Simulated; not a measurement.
# Cd2Fe4, PBE: a self-consistent calculation at fixed positions

Program: an electronic-structure code (development build), plane waves with its own PAW datasets. The cell is a known structure type with other elements put in, then strained and with its atoms displaced. It was generated, and needn't be a real material.

## Input

Lengths are in Å, energies in eV and positions fractional. Keys for the starting density, mixing and convergence are left out.

```yaml
crystal:
  lattice:
    - [-0.05622, 3.527526, 3.568312]
    - [3.542801, -0.066115, 3.578207]
    - [3.486974, 3.481593, -0.010287]
  atoms:
    - { symbol: Cd, position: [0.928411, 0.039455, 0.959592] }
    - { symbol: Cd, position: [0.293819, 0.283323, 0.217748] }
    - { symbol: Fe, position: [0.655195, 0.602929, 0.585607] }
    - { symbol: Fe, position: [0.10531, 0.642098, 0.661675] }
    - { symbol: Fe, position: [0.600393, 0.642717, 0.125131] }
    - { symbol: Fe, position: [0.617157, 0.074249, 0.645417] }
kpoints:
  mp_grid: { grid: [4, 4, 5], shift: [0.0, 0.0, 0.0] }
magnetization:
  spin_polarized: false
scf:
  occupations: { method: fermi_dirac }
  lower_state_search: "off"
hamiltonian:
  pseudopotentials: { kind: paw }
  xc: pbe
basis:
  ecutwfc: 420
```

## Result

- Free energy: -34426.6317 eV per cell, -5737.7719 eV per atom (its zero depends on the PAW datasets)
- Energy extrapolated to zero smearing: -34426.3884 eV per cell
- Valence electrons: 104
- k-points at the start of the run: 42
- Spin: not polarised

Electrons near each atom are the smooth valence density's integral over a sphere (radii in Å: Cd 1.40, Fe 1.40). The spheres may overlap, only waves up to 11 Å⁻¹ are summed, and the values aren't ionic charges.

| Atom | Electrons |
|---|---|
| Cd 1 | 18.95 |
| Cd 2 | 18.88 |
| Fe 3 | 15.80 |
| Fe 4 | 15.72 |
| Fe 5 | 15.83 |
| Fe 6 | 15.81 |

Long-wave Fourier components of the smooth valence density, as its integral over the cell times exp(-iG·r), in electrons:

| h k l | d, Å | Re | Im |
|---|---|---|---|
| 0 1 0 | 4.153 | -3.16 | 3.18 |
| 1 0 0 | 4.138 | -7.45 | 11.1 |
| 0 0 1 | 4.066 | 1.56 | 7.52 |
| 1 1 1 | 4.051 | -0.88 | 5.07 |
| 1 1 0 | 3.578 | -3.40 | 9.14 |
| 0 1 1 | 3.542 | -0.43 | 1.50 |
| 1 0 1 | 3.536 | -4.36 | 10.5 |
| 1 -1 0 | 2.543 | 20.6 | 6.64 |
| 0 1 -1 | 2.522 | 22.0 | -13.6 |
| 1 0 -1 | 2.518 | 21.6 | -10.7 |
| 1 2 1 | 2.517 | 23.4 | -15.8 |
| 2 1 1 | 2.508 | 16.5 | 8.66 |
| 1 1 2 | 2.464 | 20.1 | -1.35 |
| 1 2 0 | 2.163 | 23.0 | 23.3 |

This state isn't known to be the ground state.
